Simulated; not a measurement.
# Ba2O6NH3, r2SCAN: a self-consistent calculation at fixed positions

Program: an electronic-structure code (development build), plane waves with its own PAW datasets. The cell is a slab in vacuum. It was generated, and needn't be a real material.

## Input

Lengths are in Å, energies in eV and positions fractional. Keys for the starting density, mixing and convergence are left out.

```yaml
crystal:
  lattice:
    - [3.897851, 0.0, 0.0]
    - [-0.002451, -7.076272, 0.0]
    - [0.0, 0.0, 14.638964]
  atoms:
    - { symbol: Ba, position: [0.005857, 0.52, 0.174633] }
    - { symbol: Ba, position: [0.021305, 0.017607, 0.307781] }
    - { symbol: O, position: [0.008133, 0.127635, 0.113161] }
    - { symbol: O, position: [0.027264, 0.859454, 0.035295] }
    - { symbol: O, position: [0.06429, 0.609759, 0.374751] }
    - { symbol: "N", position: [0.030852, 0.04557, 0.032036] }
    - { symbol: O, position: [0.520801, 0.797078, 0.21628] }
    - { symbol: O, position: [0.508431, 0.297768, 0.264124] }
    - { symbol: O, position: [0.502196, 0.472526, 0.035401] }
    - { symbol: H, position: [0.497773, 0.89201, 0.168335] }
    - { symbol: H, position: [0.5739, 0.353577, 0.320629] }
    - { symbol: H, position: [0.511422, 0.348235, 0.038729] }
kpoints:
  mp_grid: { grid: [5, 3, 1], shift: [0.0, 0.0, 0.0] }
magnetization:
  spin_polarized: false
scf:
  occupations: { method: methfessel_paxton, width: 0.0834 }
  lower_state_search: "off"
hamiltonian:
  pseudopotentials: { kind: paw }
  xc: r2scan
basis:
  ecutwfc: 500
```

## Result

- Free energy: -15769.2278 eV per cell, -1314.1023 eV per atom (its zero depends on the PAW datasets)
- Energy extrapolated to zero smearing: -15769.2244 eV per cell
- Valence electrons: 64
- k-points at the start of the run: 8
- Spin: not polarised

Electrons near each atom are the smooth valence density's integral over a sphere (radii in Å: Ba 1.40, O 0.95, N 1.02, H 0.66). The spheres may overlap, only waves up to 11 Å⁻¹ are summed, and the values aren't ionic charges.

| Atom | Electrons |
|---|---|
| Ba 1 | 7.32 |
| Ba 2 | 7.30 |
| O 3 | 5.82 |
| O 4 | 5.74 |
| O 5 | 5.27 |
| N 6 | 5.47 |
| O 7 | 5.80 |
| O 8 | 5.84 |
| O 9 | 5.77 |
| H 10 | 1.04 |
| H 11 | 1.11 |
| H 12 | 1.32 |

Long-wave Fourier components of the smooth valence density, as its integral over the cell times exp(-iG·r), in electrons:

| h k l | d, Å | Re | Im |
|---|---|---|---|
| 0 0 1 | 14.639 | 19.5 | -42.5 |
| 0 0 2 | 7.319 | -6.53 | -9.57 |
| 0 1 0 | 7.076 | 0.95 | 1.19 |
| 0 1 1 | 6.371 | 3.02 | -1.36 |
| 0 1 -1 | 6.371 | 2.76 | -1.47 |
| 0 1 2 | 5.088 | -0.82 | 0.50 |
| 0 1 -2 | 5.088 | 2.56 | 2.28 |
| 0 0 3 | 4.880 | 11.0 | -3.68 |
| 0 1 3 | 4.017 | 5.24 | -0.28 |
| 0 1 -3 | 4.017 | 2.71 | -1.75 |
| 1 0 0 | 3.898 | 10.9 | -3.39 |
| 1 0 1 | 3.767 | 1.48 | -4.61 |
| 1 0 -1 | 3.767 | 4.40 | 4.59 |
| 0 0 4 | 3.660 | 6.31 | -10.3 |

This state isn't known to be the ground state.
